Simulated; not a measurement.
# Y4Na4O8, r2SCAN: a self-consistent calculation at fixed positions

Program: an electronic-structure code (development build), plane waves with its own PAW datasets. The cell is strained, with displaced atoms. It was generated, and needn't be a real material.

## Input

Lengths are in Å, energies in eV and positions fractional. Keys for the starting density, mixing and convergence are left out.

```yaml
crystal:
  lattice:
    - [-0.034697, 6.667304, 3.381217]
    - [4.977999, 0.029522, 3.375694]
    - [5.108613, 0.01688, -3.360275]
  atoms:
    - { symbol: "Y", position: [0.650054, 0.672831, 0.082348] }
    - { symbol: "Y", position: [0.386589, 0.303744, 0.959057] }
    - { symbol: Na, position: [0.115149, 0.446971, 0.306857] }
    - { symbol: Na, position: [0.892397, 0.526025, 0.694952] }
    - { symbol: "Y", position: [0.108559, 0.917282, 0.846708] }
    - { symbol: "Y", position: [0.922433, 0.040974, 0.212941] }
    - { symbol: O, position: [0.648661, 0.924735, 0.28032] }
    - { symbol: O, position: [0.623164, 0.478354, 0.857301] }
    - { symbol: O, position: [0.375845, 0.064813, 0.73147] }
    - { symbol: O, position: [0.387077, 0.553608, 0.167374] }
    - { symbol: Na, position: [0.64406, 0.195966, 0.551948] }
    - { symbol: Na, position: [0.380269, 0.812225, 0.43945] }
    - { symbol: O, position: [0.110221, 0.147993, 0.049716] }
    - { symbol: O, position: [0.141979, 0.690953, 0.599897] }
    - { symbol: O, position: [0.860091, 0.841003, 0.946175] }
    - { symbol: O, position: [0.866246, 0.294324, 0.394336] }
kpoints:
  mp_grid: { grid: [3, 4, 4], shift: [0.5, 0.0, 0.0] }
magnetization:
  spin_polarized: false
scf:
  occupations: { method: fermi_dirac, width: 0.0598 }
  lower_state_search: "off"
hamiltonian:
  pseudopotentials: { kind: paw }
  xc: r2scan
basis:
  ecutwfc: 500
```

## Result

- Free energy: -25967.9032 eV per cell, -1622.9940 eV per atom (its zero depends on the PAW datasets)
- Energy extrapolated to zero smearing: -25967.9032 eV per cell
- Valence electrons: 128
- k-points at the start of the run: 26
- Spin: not polarised

Electrons near each atom are the smooth valence density's integral over a sphere (radii in Å: Y 1.40, Na 1.40, O 0.95). The spheres may overlap, only waves up to 11 Å⁻¹ are summed, and the values aren't ionic charges.

| Atom | Electrons |
|---|---|
| Y 1 | 9.16 |
| Y 2 | 8.89 |
| Na 3 | 8.40 |
| Na 4 | 8.41 |
| Y 5 | 9.00 |
| Y 6 | 9.19 |
| O 7 | 5.70 |
| O 8 | 5.70 |
| O 9 | 5.63 |
| O 10 | 5.70 |
| Na 11 | 8.46 |
| Na 12 | 8.39 |
| O 13 | 5.80 |
| O 14 | 5.70 |
| O 15 | 5.74 |
| O 16 | 5.75 |

Long-wave Fourier components of the smooth valence density, as the integral over the cell of the density times exp(-iG·r), in electrons:

| h k l | d, Å | Re | Im |
|---|---|---|---|
| 1 0 0 | 6.661 | 3.72 | 2.01 |
| 0 0 1 | 5.204 | 7.42 | -3.93 |
| 1 0 -1 | 5.197 | -4.76 | -0.19 |
| 1 1 0 | 5.143 | 5.47 | -1.80 |
| 0 1 0 | 5.112 | 0.94 | 1.60 |
| 0 1 1 | 5.042 | 0.38 | 0.78 |
| 1 1 1 | 4.038 | -1.86 | -1.81 |
| 1 -1 -1 | 4.003 | 6.93 | -0.26 |
| 1 0 1 | 3.494 | 1.56 | -1.17 |
| 2 0 -1 | 3.488 | 4.57 | -0.56 |
| 2 1 0 | 3.483 | 2.67 | -1.85 |
| 1 -1 0 | 3.455 | 0.17 | -0.18 |
| 1 1 -1 | 3.368 | 0.14 | 0.78 |
| 2 0 0 | 3.330 | 2.58 | -0.34 |

This state isn't known to be the ground state.
